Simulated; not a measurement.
# La2Se4V2O2, a composed functional: a self-consistent calculation at fixed positions

Program: an electronic-structure code (development build), plane waves with its own PAW datasets. The cell is strained, with displaced atoms. It was generated, and needn't be a real material.

## Input

Lengths are in Å, energies in eV and positions fractional. Keys for the starting density, mixing and convergence are left out.

```yaml
crystal:
  lattice:
    - [-0.039592, 3.798991, -0.057039]
    - [5.726489, -1.959162, 0.016686]
    - [0.044558, 0.123549, -8.347476]
  atoms:
    - { symbol: La, position: [0.229203, 0.457763, 0.803915] }
    - { symbol: La, position: [0.775924, 0.54008, 0.198131] }
    - { symbol: Se, position: [0.955298, 0.910083, 0.795152] }
    - { symbol: Se, position: [0.046495, 0.094925, 0.196374] }
    - { symbol: Se, position: [0.641665, 0.276742, 0.538138] }
    - { symbol: Se, position: [0.364337, 0.72004, 0.46516] }
    - { symbol: V, position: [0.503874, 0.002032, 0.003817] }
    - { symbol: V, position: [0.00013, 0.997934, 0.499151] }
    - { symbol: O, position: [0.660599, 0.329539, 0.941753] }
    - { symbol: O, position: [0.337145, 0.67261, 0.055849] }
kpoints:
  mp_grid: { grid: [5, 3, 2], shift: [0.0, 0.0, 0.0] }
magnetization:
  spin_polarized: false
scf:
  occupations: { method: cold, width: 0.0227 }
  lower_state_search: "off"
hamiltonian:
  pseudopotentials: { kind: paw }
  xc: { exchange: { b88: 0.37, slater: 0.63 }, correlation: pbesol }
basis:
  ecutwfc: 420
```

## Result

- Free energy: -40713.0949 eV per cell, -4071.3095 eV per atom (its zero depends on the PAW datasets)
- Energy extrapolated to zero smearing: -40713.0942 eV per cell
- Valence electrons: 124
- k-points at the start of the run: 16
- Spin: not polarised

Electrons near each atom are the smooth valence density's integral over a sphere (radii in Å: La 1.40, Se 1.40, V 1.40, O 0.95). The spheres may overlap, only waves up to 11 Å⁻¹ are summed, and the values aren't ionic charges.

| Atom | Electrons |
|---|---|
| La 1 | 8.32 |
| La 2 | 8.31 |
| Se 3 | 15.14 |
| Se 4 | 15.18 |
| Se 5 | 15.16 |
| Se 6 | 15.17 |
| V 7 | 12.59 |
| V 8 | 12.29 |
| O 9 | 5.71 |
| O 10 | 5.70 |

Long-wave Fourier components of the smooth valence density, as its integral over the cell times exp(-iG·r), in electrons:

| h k l | d, Å | Re | Im |
|---|---|---|---|
| 0 0 1 | 8.345 | -3.28 | 0.25 |
| 0 1 0 | 5.706 | 20.5 | -0.49 |
| 0 1 1 | 4.727 | 1.02 | -0.67 |
| 0 1 -1 | 4.693 | 3.71 | -0.87 |
| 0 0 2 | 4.172 | 20.3 | -1.72 |
| 1 -1 0 | 3.626 | 3.99 | 0.57 |
| 1 0 0 | 3.580 | 3.96 | 0.33 |
| 0 1 2 | 3.381 | -8.49 | -1.12 |
| 1 -1 1 | 3.358 | 3.75 | 0.38 |
| 0 1 -2 | 3.355 | 12.8 | 1.43 |
| 1 0 1 | 3.328 | -4.93 | -0.22 |
| 1 -1 -1 | 3.294 | -5.17 | -0.35 |
| 1 0 -1 | 3.254 | 3.78 | -0.45 |
| 0 2 0 | 2.853 | 6.26 | -0.51 |

This state isn't known to be the ground state.
